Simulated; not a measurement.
# Co2TbB2, PBE: a self-consistent calculation at fixed positions

Program: an electronic-structure code (development build), plane waves with its own PAW datasets. The cell matches entry 1511007 of the Crystallography Open Database, at 1.019 times its volume per atom.

## Input

Lengths are in Å, energies in eV and positions fractional. Keys for the starting density, mixing and convergence are left out.

```yaml
crystal:
  lattice:
    - [-1.78971636, 1.78971636, 4.73920112]
    - [1.78971636, -1.78971636, 4.73920112]
    - [1.78971636, 1.78971636, -4.73920112]
  atoms:
    - { symbol: Co, position: [0.75, 0.25, 0.5] }
    - { symbol: Co, position: [0.25, 0.75, 0.5] }
    - { symbol: Tb, position: [0.0, 0.0, 0.0] }
    - { symbol: B, position: [0.375, 0.375, 0.0] }
    - { symbol: B, position: [0.625, 0.625, 0.0] }
kpoints:
  mp_grid: { grid: [5, 5, 7], shift: [0.5, 0.5, 0.5] }
magnetization:
  spin_polarized: true
scf:
  occupations: { method: fermi_dirac }
hamiltonian:
  pseudopotentials: { kind: paw }
  xc: pbe
basis:
  ecutwfc: 420
```

## Result

- Free energy: -20510.2185 eV per cell, -4102.0437 eV per atom (its zero depends on the PAW datasets)
- Energy extrapolated to zero smearing: -20510.1020 eV per cell
- Valence electrons: 59
- k-points at the start of the run: 54
- Spin: collinear
- Total spin moment of the cell: about 6.1 μB

Electrons near each atom are the smooth valence density's integral over a sphere (radii in Å: Co 1.39, Tb 1.40, B 1.15). The spheres may overlap, only waves up to 11 Å⁻¹ are summed, and the values aren't ionic charges. The spin moments are the program's own, from other spheres that don't overlap.

| Atom | Electrons | Spin moment, μB |
|---|---|---|
| Co 1 | 17.17 | 0.05 |
| Co 2 | 17.17 | 0.05 |
| Tb 3 | 16.80 | 5.97 |
| B 4 | 2.79 | -0.01 |
| B 5 | 2.79 | -0.01 |

Long-wave Fourier components of the smooth valence density, as its integral over the cell times exp(-iG·r), in electrons:

| h k l | d, Å | Re | Im |
|---|---|---|---|
| 1 1 -1 | 4.739 | -14.8 | 0.00 |
| 1 0 -1 | 3.349 | 10.2 | 0.00 |
| 0 1 0 | 3.349 | 10.2 | 0.00 |
| 0 1 -1 | 3.349 | 10.2 | 0.00 |
| 1 0 0 | 3.349 | 10.2 | 0.00 |
| 1 -1 0 | 2.531 | -10.9 | 0.00 |
| 0 0 1 | 2.531 | -10.9 | 0.00 |
| 2 2 -2 | 2.370 | 29.2 | 0.00 |
| 1 2 -2 | 2.369 | 10.4 | 0.00 |
| 1 2 -1 | 2.369 | 10.4 | 0.00 |
| 2 1 -2 | 2.369 | 10.4 | 0.00 |
| 2 1 -1 | 2.369 | 10.4 | 0.00 |
| 0 2 -1 | 2.233 | 29.5 | 0.00 |
| 1 1 -2 | 2.233 | 29.5 | 0.00 |

This state isn't known to be the ground state. An open f shell has many self-consistent states, and a run often ends in a higher one.
